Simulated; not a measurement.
# Rb4P6, B3LYP: a self-consistent calculation at fixed positions

Program: an electronic-structure code (development build), plane waves with its own PAW datasets. The cell matches entry 1539581 of the Crystallography Open Database, at 1.050 times its volume per atom.

## Input

Lengths are in Å, energies in eV and positions fractional. Keys for the starting density, mixing and convergence are left out.

```yaml
crystal:
  lattice:
    - [-4.898917, 0.0, 4.578285]
    - [4.898917, 0.0, 4.578285]
    - [0.0, 7.433488, 4.578285]
  atoms:
    - { symbol: Rb, position: [0.718, 0.282, 0.0] }
    - { symbol: Rb, position: [0.282, 0.718, 0.0] }
    - { symbol: Rb, position: [0.75, 0.25, 0.5] }
    - { symbol: Rb, position: [0.25, 0.75, 0.5] }
    - { symbol: P, position: [0.1333, 0.1333, 0.147] }
    - { symbol: P, position: [0.2803, 0.2803, 0.853] }
    - { symbol: P, position: [0.8667, 0.8667, 0.853] }
    - { symbol: P, position: [0.7197, 0.7197, 0.147] }
    - { symbol: P, position: [0.8519, 0.8519, 0.2962] }
    - { symbol: P, position: [0.1481, 0.1481, 0.7038] }
kpoints:
  mp_grid: { grid: [2, 2, 1], shift: [0, 0, 0] }
magnetization:
  spin_polarized: false
scf:
  occupations: { method: fermi_dirac }
hamiltonian:
  pseudopotentials: { kind: paw }
  xc: b3lyp
basis:
  ecutwfc: 420
```

## Result

The hybrid ran on the mesh above. Its free energy and density were then corrected to a 3×3×3 mesh, by adding the change that a BLYP run showed between the two meshes.

- Free energy: -17681.7850 eV per cell, -1768.1785 eV per atom (its zero depends on the PAW datasets)
- Valence electrons: 66
- k-points at the start of the run: 3
- Spin: not polarised

Electrons near each atom are the smooth valence density's integral over a sphere (radii in Å: Rb 1.40, P 1.39). The spheres may overlap, only waves up to 11 Å⁻¹ are summed, and the values aren't ionic charges.

| Atom | Electrons |
|---|---|
| Rb 1 | 7.47 |
| Rb 2 | 7.47 |
| Rb 3 | 7.45 |
| Rb 4 | 7.45 |
| P 5 | 4.66 |
| P 6 | 4.66 |
| P 7 | 4.66 |
| P 8 | 4.66 |
| P 9 | 4.64 |
| P 10 | 4.64 |

Long-wave Fourier components of the smooth valence density, as its integral over the cell times exp(-iG·r), in electrons:

| h k l | d, Å | Re | Im |
|---|---|---|---|
| 0 0 1 | 7.434 | 7.97 | 0.00 |
| 0 1 0 | 6.101 | 5.73 | 0.00 |
| 0 1 1 | 6.101 | 5.72 | 0.00 |
| 1 0 0 | 6.101 | 5.73 | 0.00 |
| 1 0 1 | 6.101 | 5.72 | 0.00 |
| 1 -1 0 | 4.899 | -3.87 | 0.00 |
| 1 1 1 | 4.578 | -4.92 | 0.00 |
| 1 -1 1 | 4.090 | 6.06 | 0.00 |
| 1 -1 -1 | 4.090 | 6.06 | 0.00 |
| 0 1 2 | 3.982 | -7.07 | 0.00 |
| 0 1 -1 | 3.982 | -7.07 | 0.00 |
| 1 0 2 | 3.982 | -7.07 | 0.00 |
| 1 0 -1 | 3.982 | -7.07 | 0.00 |
| 1 1 0 | 3.898 | 14.2 | 0.00 |

This state isn't known to be the ground state.
